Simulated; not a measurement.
# Si2Pd2Th, r2SCAN: a self-consistent calculation at fixed positions

Program: an electronic-structure code (development build), plane waves with its own PAW datasets. The cell is a known structure type with other elements put in, at an estimated volume. It was generated, and needn't be a real material.

## Input

Lengths are in Å, energies in eV and positions fractional. Keys for the starting density, mixing and convergence are left out.

```yaml
crystal:
  lattice:
    - [0.0, 4.215154, 0.0]
    - [4.215154, 0.0, 0.0]
    - [2.107577, 2.107577, -4.846273]
  atoms:
    - { symbol: Si, position: [0.375, 0.375, 0.25] }
    - { symbol: Si, position: [0.625, 0.625, 0.75] }
    - { symbol: Pd, position: [0.75, 0.25, 0.5] }
    - { symbol: Pd, position: [0.25, 0.75, 0.5] }
    - { symbol: Th, position: [0.0, 0.0, 0.0] }
kpoints:
  mp_grid: { grid: [5, 5, 4], shift: [0.5, 0.5, 0.0] }
magnetization:
  spin_polarized: false
scf:
  occupations: { method: fermi_dirac }
  lower_state_search: "off"
hamiltonian:
  pseudopotentials: { kind: paw }
  xc: r2scan
basis:
  ecutwfc: 500
```

## Result

- Free energy: -28498.9424 eV per cell, -5699.7885 eV per atom (its zero depends on the PAW datasets)
- Energy extrapolated to zero smearing: -28498.9178 eV per cell
- Valence electrons: 56
- k-points at the start of the run: 33
- Spin: not polarised

Electrons near each atom are the smooth valence density's integral over a sphere (radii in Å: Si 1.40, Pd 1.40, Th 1.40). The spheres may overlap, only waves up to 11 Å⁻¹ are summed, and the values aren't ionic charges.

| Atom | Electrons |
|---|---|
| Si 1 | 3.79 |
| Si 2 | 3.79 |
| Pd 3 | 17.70 |
| Pd 4 | 17.70 |
| Th 5 | 8.50 |

Long-wave Fourier components of the smooth valence density, as its integral over the cell times exp(-iG·r), in electrons:

| h k l | d, Å | Re | Im |
|---|---|---|---|
| 0 0 1 | 4.846 | -22.7 | 0.00 |
| 0 1 0 | 3.865 | 3.09 | 0.00 |
| 0 1 1 | 3.865 | 3.09 | 0.00 |
| 1 0 0 | 3.865 | 3.09 | 0.00 |
| 1 0 1 | 3.865 | 3.09 | 0.00 |
| 1 1 1 | 2.981 | -17.5 | 0.00 |
| 1 -1 0 | 2.981 | -17.5 | 0.00 |
| 0 1 2 | 2.564 | 3.39 | 0.00 |
| 0 1 -1 | 2.564 | 3.39 | 0.00 |
| 1 0 2 | 2.564 | 3.39 | 0.00 |
| 1 0 -1 | 2.564 | 3.39 | 0.00 |
| 1 1 0 | 2.539 | 22.5 | 0.00 |
| 1 1 2 | 2.539 | 22.5 | 0.00 |
| 1 -1 1 | 2.539 | 22.5 | 0.00 |

This state isn't known to be the ground state.
